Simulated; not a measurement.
# Si2Pt2Th, PBE: a self-consistent calculation at fixed positions

Program: an electronic-structure code (development build), plane waves with its own PAW datasets. The cell is strained, with displaced atoms. It was generated, and needn't be a real material.

## Input

Lengths are in Å, energies in eV and positions fractional. Keys for the starting density, mixing and convergence are left out.

```yaml
crystal:
  lattice:
    - [0.025034, 4.214772, 0.152063]
    - [4.283355, 0.025034, -0.162051]
    - [2.340509, 1.945072, -4.886523]
  atoms:
    - { symbol: Si, position: [0.373139, 0.383525, 0.247507] }
    - { symbol: Si, position: [0.625868, 0.590163, 0.762412] }
    - { symbol: Pt, position: [0.74699, 0.237651, 0.506157] }
    - { symbol: Pt, position: [0.263929, 0.734622, 0.49609] }
    - { symbol: Th, position: [0.990951, 0.995862, 0.997642] }
kpoints:
  mp_grid: { grid: [5, 5, 4], shift: [0.0, 0.0, 0.5] }
magnetization:
  spin_polarized: false
scf:
  occupations: { method: cold, width: 0.0177 }
  lower_state_search: "off"
hamiltonian:
  pseudopotentials: { kind: paw }
  xc: pbe
basis:
  ecutwfc: 420
```

## Result

- Free energy: -39555.9815 eV per cell, -7911.1963 eV per atom (its zero depends on the PAW datasets)
- Energy extrapolated to zero smearing: -39555.9815 eV per cell
- Valence electrons: 56
- k-points at the start of the run: 50
- Spin: not polarised

Electrons near each atom are the smooth valence density's integral over a sphere (radii in Å: Si 1.40, Pt 1.40, Th 1.40). The spheres may overlap, only waves up to 11 Å⁻¹ are summed, and the values aren't ionic charges.

| Atom | Electrons |
|---|---|
| Si 1 | 3.88 |
| Si 2 | 3.86 |
| Pt 3 | 17.28 |
| Pt 4 | 17.28 |
| Th 5 | 8.56 |

Long-wave Fourier components of the smooth valence density, as its integral over the cell times exp(-iG·r), in electrons:

| h k l | d, Å | Re | Im |
|---|---|---|---|
| 0 0 1 | 4.861 | -21.6 | 0.32 |
| 0 1 1 | 4.028 | 4.69 | 0.20 |
| 1 0 0 | 3.967 | 1.84 | 0.40 |
| 0 1 0 | 3.807 | 2.52 | -0.12 |
| 1 0 1 | 3.762 | 3.46 | 0.47 |
| 1 1 1 | 3.022 | -15.9 | -0.50 |
| 1 -1 0 | 2.974 | -15.7 | 2.58 |
| 0 1 2 | 2.683 | 2.59 | 0.08 |
| 1 -1 -1 | 2.664 | 21.8 | -2.14 |
| 1 0 -1 | 2.662 | 5.44 | 0.11 |
| 1 1 2 | 2.569 | 21.0 | 1.01 |
| 1 1 0 | 2.564 | 21.1 | 1.19 |
| 0 1 -1 | 2.492 | 2.49 | 0.05 |
| 1 0 2 | 2.482 | 3.07 | 0.15 |

This state isn't known to be the ground state.
